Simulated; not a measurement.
# In2Te4K2, PBE: a self-consistent calculation at fixed positions

Program: an electronic-structure code (development build), plane waves with its own PAW datasets. The cell is strained, with displaced atoms. It was generated, and needn't be a real material.

## Input

Lengths are in Å, energies in eV and positions fractional. Keys for the starting density, mixing and convergence are left out.

```yaml
crystal:
  lattice:
    - [-4.35451, 4.317075, 3.758818]
    - [4.371558, -4.320355, 3.782254]
    - [4.363997, 4.329843, -3.762599]
  atoms:
    - { symbol: In, position: [0.771293, 0.276984, 0.5256] }
    - { symbol: In, position: [0.280224, 0.763122, 0.505118] }
    - { symbol: Te, position: [0.660844, 0.148742, 0.90301] }
    - { symbol: Te, position: [0.163227, 0.306562, 0.471574] }
    - { symbol: Te, position: [0.353804, 0.872751, 0.15681] }
    - { symbol: Te, position: [0.844345, 0.718166, 0.49103] }
    - { symbol: K, position: [0.294961, 0.295105, 0.986186] }
    - { symbol: K, position: [0.808027, 0.800215, 0.074291] }
kpoints:
  mp_grid: { grid: [3, 3, 3], shift: [0.0, 0.0, 0.0] }
magnetization:
  spin_polarized: false
scf:
  occupations: { method: fermi_dirac }
  lower_state_search: "off"
hamiltonian:
  pseudopotentials: { kind: paw }
  xc: pbe
basis:
  ecutwfc: 420
```

## Result

- Free energy: -42195.8074 eV per cell, -5274.4759 eV per atom (its zero depends on the PAW datasets)
- Energy extrapolated to zero smearing: -42195.8032 eV per cell
- Valence electrons: 108
- k-points at the start of the run: 14
- Spin: not polarised

Electrons near each atom are the smooth valence density's integral over a sphere (radii in Å: In 1.40, Te 1.40, K 1.40). The spheres may overlap, only waves up to 11 Å⁻¹ are summed, and the values aren't ionic charges.

| Atom | Electrons |
|---|---|
| In 1 | 11.29 |
| In 2 | 11.35 |
| Te 3 | 14.07 |
| Te 4 | 14.11 |
| Te 5 | 14.10 |
| Te 6 | 14.08 |
| K 7 | 7.83 |
| K 8 | 7.87 |

Long-wave Fourier components of the smooth valence density, as the integral over the cell of the density times exp(-iG·r), in electrons:

| h k l | d, Å | Re | Im |
|---|---|---|---|
| 0 0 1 | 6.152 | -16.3 | -7.46 |
| 1 -1 0 | 6.139 | -16.3 | 0.80 |
| 0 1 0 | 5.721 | 9.44 | -0.54 |
| 1 0 -1 | 5.696 | -9.39 | 2.95 |
| 0 1 -1 | 5.686 | 2.13 | -1.68 |
| 1 0 0 | 5.681 | -0.84 | 0.30 |
| 1 -1 -1 | 4.368 | -0.46 | 1.20 |
| 1 -1 1 | 4.324 | -1.76 | -4.61 |
| 1 1 -1 | 3.771 | 12.9 | 5.01 |
| 0 1 1 | 3.471 | 29.7 | -7.08 |
| 1 -2 0 | 3.467 | -32.2 | -3.68 |
| 1 0 -2 | 3.460 | 17.4 | 2.97 |
| 2 -1 -1 | 3.454 | -31.6 | 1.48 |
| 1 0 1 | 3.451 | -30.0 | 2.09 |

This state isn't known to be the ground state.
